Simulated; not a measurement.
# DyO6ReBa2, PBE: a self-consistent calculation at fixed positions

Program: an electronic-structure code (development build), plane waves with its own PAW datasets. The cell is strained, with displaced atoms. It was generated, and needn't be a real material.

## Input

Lengths are in Å, energies in eV and positions fractional. Keys for the starting density, mixing and convergence are left out.

```yaml
crystal:
  lattice:
    - [0.072681, 4.241283, 4.303793]
    - [4.260905, 0.030024, 4.34645]
    - [4.275156, 4.298192, 0.015772]
  atoms:
    - { symbol: Dy, position: [0.478317, 0.50013, 0.515869] }
    - { symbol: O, position: [0.775683, 0.239127, 0.251482] }
    - { symbol: O, position: [0.24812, 0.758325, 0.254504] }
    - { symbol: O, position: [0.245633, 0.748274, 0.751924] }
    - { symbol: O, position: [0.758249, 0.256256, 0.752059] }
    - { symbol: O, position: [0.249282, 0.250089, 0.753464] }
    - { symbol: O, position: [0.758776, 0.735945, 0.259296] }
    - { symbol: Re, position: [0.97757, 0.019219, 0.005105] }
    - { symbol: Ba, position: [0.231953, 0.247843, 0.273252] }
    - { symbol: Ba, position: [0.750237, 0.750647, 0.751721] }
kpoints:
  mp_grid: { grid: [4, 4, 4], shift: [0.5, 0.0, 0.5] }
magnetization:
  spin_polarized: false
scf:
  occupations: { method: fermi_dirac }
  lower_state_search: "off"
hamiltonian:
  pseudopotentials: { kind: paw }
  xc: pbe
basis:
  ecutwfc: 420
```

## Result

- Free energy: -36782.5510 eV per cell, -3678.2551 eV per atom (its zero depends on the PAW datasets)
- Energy extrapolated to zero smearing: -36782.1842 eV per cell
- Valence electrons: 91
- k-points at the start of the run: 32
- Spin: not polarised

Electrons near each atom are the smooth valence density's integral over a sphere (radii in Å: Dy 1.40, O 0.95, Re 1.40, Ba 1.40). The spheres may overlap, only waves up to 11 Å⁻¹ are summed, and the values aren't ionic charges.

| Atom | Electrons |
|---|---|
| Dy 1 | 18.49 |
| O 2 | 5.66 |
| O 3 | 5.63 |
| O 4 | 5.64 |
| O 5 | 5.65 |
| O 6 | 5.65 |
| O 7 | 5.59 |
| Re 8 | 13.52 |
| Ba 9 | 7.35 |
| Ba 10 | 7.34 |

Long-wave Fourier components of the smooth valence density, as its integral over the cell times exp(-iG·r), in electrons:

| h k l | d, Å | Re | Im |
|---|---|---|---|
| 1 1 1 | 4.974 | -5.29 | -0.70 |
| 0 0 1 | 4.949 | -5.90 | 1.31 |
| 0 1 0 | 4.926 | -4.92 | -1.28 |
| 1 0 0 | 4.861 | -2.37 | -0.73 |
| 1 1 0 | 4.317 | 25.4 | 0.43 |
| 1 0 1 | 4.254 | 25.3 | 0.89 |
| 0 1 1 | 4.231 | 25.3 | -3.31 |
| 1 2 1 | 3.043 | 18.7 | -2.14 |
| 0 1 -1 | 3.040 | 18.7 | 1.05 |
| 1 1 2 | 3.031 | 18.7 | -0.98 |
| 2 1 1 | 3.020 | 18.3 | 3.95 |
| 1 0 -1 | 3.001 | 17.9 | 5.65 |
| 1 -1 0 | 2.969 | 17.9 | 4.22 |
| 2 2 1 | 2.605 | -4.61 | -1.85 |

This state isn't known to be the ground state.
